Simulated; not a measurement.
# K16F15N, PBE: a self-consistent calculation at fixed positions

Program: an electronic-structure code (development build), plane waves with its own PAW datasets. The cell is a crystal's, with a point defect. It was generated, and needn't be a real material.

## Input

Lengths are in Å, energies in eV and positions fractional. Keys for the starting density, mixing and convergence are left out.

```yaml
crystal:
  lattice:
    - [-5.30757207, 5.30757207, 5.30757207]
    - [5.30757207, -5.30757207, 5.30757207]
    - [5.30757207, 5.30757207, -5.30757207]
  atoms:
    - { symbol: K, position: [0.0, 0.0, 0.0] }
    - { symbol: K, position: [0.0, 0.25, 0.75] }
    - { symbol: K, position: [0.0, 0.5, 0.5] }
    - { symbol: K, position: [0.0, 0.75, 0.25] }
    - { symbol: K, position: [0.25, 0.0, 0.75] }
    - { symbol: K, position: [0.25, 0.25, 0.5] }
    - { symbol: K, position: [0.25, 0.5, 0.25] }
    - { symbol: K, position: [0.25, 0.75, 0.0] }
    - { symbol: K, position: [0.5, 0.0, 0.5] }
    - { symbol: K, position: [0.5, 0.25, 0.25] }
    - { symbol: K, position: [0.5, 0.5, 0.0] }
    - { symbol: K, position: [0.5, 0.75, 0.75] }
    - { symbol: K, position: [0.75, 0.0, 0.25] }
    - { symbol: K, position: [0.75, 0.25, 0.0] }
    - { symbol: K, position: [0.75, 0.5, 0.75] }
    - { symbol: K, position: [0.75, 0.75, 0.5] }
    - { symbol: F, position: [0.5, 0.5, 0.5] }
    - { symbol: F, position: [0.5, 0.75, 0.25] }
    - { symbol: F, position: [0.5, 0.0, 0.0] }
    - { symbol: F, position: [0.5, 0.25, 0.75] }
    - { symbol: F, position: [0.75, 0.5, 0.25] }
    - { symbol: F, position: [0.75, 0.75, 0.0] }
    - { symbol: F, position: [0.75, 0.0, 0.75] }
    - { symbol: F, position: [0.75, 0.25, 0.5] }
    - { symbol: F, position: [0.0, 0.5, 0.0] }
    - { symbol: F, position: [0.0, 0.75, 0.75] }
    - { symbol: F, position: [0.0, 0.0, 0.5] }
    - { symbol: F, position: [0.0, 0.25, 0.25] }
    - { symbol: F, position: [0.25, 0.5, 0.75] }
    - { symbol: F, position: [0.25, 0.75, 0.5] }
    - { symbol: F, position: [0.25, 0.0, 0.25] }
    - { symbol: "N", position: [0.25, 0.25, 0.0], spin: 2.0 }
kpoints:
  mp_grid: { grid: [3, 3, 3], shift: [0.0, 0.0, 0.0] }
magnetization:
  spin_polarized: true
scf:
  occupations: { method: fermi_dirac }
hamiltonian:
  pseudopotentials: { kind: paw }
  xc: pbe
basis:
  ecutwfc: 420
```

## Result

- Free energy: -37150.3394 eV per cell, -1160.9481 eV per atom (its zero depends on the PAW datasets)
- Energy extrapolated to zero smearing: -37150.3251 eV per cell
- Valence electrons: 254
- k-points at the start of the run: 14 (the crystal's symmetry wasn't imposed)
- Spin: collinear

Electrons near each atom are the smooth valence density's integral over a sphere (radii in Å: K 1.40, F 0.96, N 1.02). The spheres may overlap, only waves up to 11 Å⁻¹ are summed, and the values aren't ionic charges. The spin moments are the program's own, from other spheres that don't overlap.

| Atom | Electrons | Spin moment, μB |
|---|---|---|
| K 1 | 7.89 | 0.01 |
| K 2 | 7.89 | 0.01 |
| K 3 | 7.88 | 0.00 |
| K 4 | 7.88 | 0.00 |
| K 5 | 7.89 | 0.01 |
| K 6 | 7.88 | 0.00 |
| K 7 | 7.89 | 0.01 |
| K 8 | 7.88 | 0.00 |
| K 9 | 7.88 | 0.00 |
| K 10 | 7.89 | 0.01 |
| K 11 | 7.89 | 0.01 |
| K 12 | 7.88 | 0.00 |
| K 13 | 7.88 | 0.00 |
| K 14 | 7.88 | 0.00 |
| K 15 | 7.88 | 0.00 |
| K 16 | 7.88 | 0.00 |
| F 17 | 6.69 | 0.00 |
| F 18 | 6.69 | 0.00 |
| F 19 | 6.69 | 0.00 |
| F 20 | 6.69 | 0.00 |
| F 21 | 6.69 | 0.00 |
| F 22 | 6.69 | 0.00 |
| F 23 | 6.69 | 0.00 |
| F 24 | 6.69 | 0.00 |
| F 25 | 6.69 | 0.00 |
| F 26 | 6.69 | 0.00 |
| F 27 | 6.69 | 0.00 |
| F 28 | 6.69 | 0.00 |
| F 29 | 6.69 | 0.00 |
| F 30 | 6.69 | 0.00 |
| F 31 | 6.69 | 0.00 |
| N 32 | 4.40 | 1.65 |

Long-wave Fourier components of the smooth valence density, as its integral over the cell times exp(-iG·r), in electrons:

| h k l | d, Å | Re | Im |
|---|---|---|---|
| 0 0 1 | 7.506 | -2.10 | 0.00 |
| 0 1 0 | 7.506 | 0.00 | 2.10 |
| 0 1 -1 | 7.506 | 0.00 | 2.06 |
| 1 0 0 | 7.506 | 0.00 | 2.10 |
| 1 0 -1 | 7.506 | 0.00 | 2.06 |
| 1 -1 0 | 7.506 | -2.06 | 0.00 |
| 1 1 -1 | 5.308 | 2.14 | 0.00 |
| 1 -1 1 | 5.308 | -2.14 | 0.00 |
| 1 -1 -1 | 5.308 | -2.14 | 0.00 |
| 0 1 1 | 4.334 | 0.00 | 2.30 |
| 0 1 -2 | 4.334 | 0.00 | 2.15 |
| 0 2 -1 | 4.334 | 2.15 | 0.00 |
| 1 0 1 | 4.334 | 0.00 | 2.30 |
| 1 0 -2 | 4.334 | 0.00 | 2.15 |

This state isn't known to be the ground state.
